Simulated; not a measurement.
# SrB6, a composed functional: a self-consistent calculation at fixed positions

Program: an electronic-structure code (development build), plane waves with its own PAW datasets. The cell is a known structure type with other elements put in, at an estimated volume, with no exact symmetry. It was generated, and needn't be a real material.

## Input

Lengths are in Å, energies in eV and positions fractional. Keys for the starting density, mixing and convergence are left out.

```yaml
crystal:
  lattice:
    - [4.00821365, 0.13913551, -0.0208992]
    - [0.13913551, 4.15350114, -0.06258628]
    - [-0.0208992, -0.06258628, 4.19677168]
  atoms:
    - { symbol: Sr, position: [0.020056, 0.97412, 0.966032] }
    - { symbol: B, position: [0.490347, 0.483842, 0.265839] }
    - { symbol: B, position: [0.533022, 0.440801, 0.812909] }
    - { symbol: B, position: [0.180409, 0.459257, 0.502747] }
    - { symbol: B, position: [0.79725, 0.512364, 0.469886] }
    - { symbol: B, position: [0.502099, 0.205375, 0.452276] }
    - { symbol: B, position: [0.494172, 0.754212, 0.542534] }
kpoints:
  mp_grid: { grid: [5, 4, 4], shift: [0.5, 0.0, 0.0] }
magnetization:
  spin_polarized: false
scf:
  occupations: { method: gaussian, width: 0.0646 }
  lower_state_search: "off"
hamiltonian:
  pseudopotentials: { kind: paw }
  xc: { exchange: slater, correlation: pbe }
basis:
  ecutwfc: 420
```

## Result

- Free energy: -4275.8061 eV per cell, -610.8294 eV per atom (its zero depends on the PAW datasets)
- Energy extrapolated to zero smearing: -4275.8048 eV per cell
- Valence electrons: 28
- k-points at the start of the run: 42
- Spin: not polarised

Electrons near each atom are the smooth valence density's integral over a sphere (radii in Å: Sr 1.40, B 1.15). The spheres may overlap, only waves up to 11 Å⁻¹ are summed, and the values aren't ionic charges.

| Atom | Electrons |
|---|---|
| Sr 1 | 8.12 |
| B 2 | 4.29 |
| B 3 | 3.18 |
| B 4 | 3.77 |
| B 5 | 4.03 |
| B 6 | 3.79 |
| B 7 | 3.68 |

Long-wave Fourier components of the smooth valence density, as its integral over the cell times exp(-iG·r), in electrons:

| h k l | d, Å | Re | Im |
|---|---|---|---|
| 0 0 1 | 4.195 | -1.20 | 0.75 |
| 0 1 0 | 4.145 | -1.06 | -0.19 |
| 1 0 0 | 4.001 | -0.33 | -0.44 |
| 0 1 -1 | 2.993 | 7.09 | -0.66 |
| 1 1 0 | 2.982 | 5.63 | 0.34 |
| 1 0 -1 | 2.908 | 5.52 | -1.61 |
| 0 1 1 | 2.906 | 5.67 | 2.06 |
| 1 0 1 | 2.883 | 5.59 | 0.66 |
| 1 -1 0 | 2.786 | 5.37 | -1.89 |
| 1 1 -1 | 2.463 | 4.56 | -0.33 |
| 1 1 1 | 2.399 | 5.01 | 1.02 |
| 1 -1 1 | 2.336 | 3.59 | -0.60 |
| 1 -1 -1 | 2.306 | 3.72 | -1.46 |
| 0 0 2 | 2.098 | 3.55 | 1.99 |

This state isn't known to be the ground state.
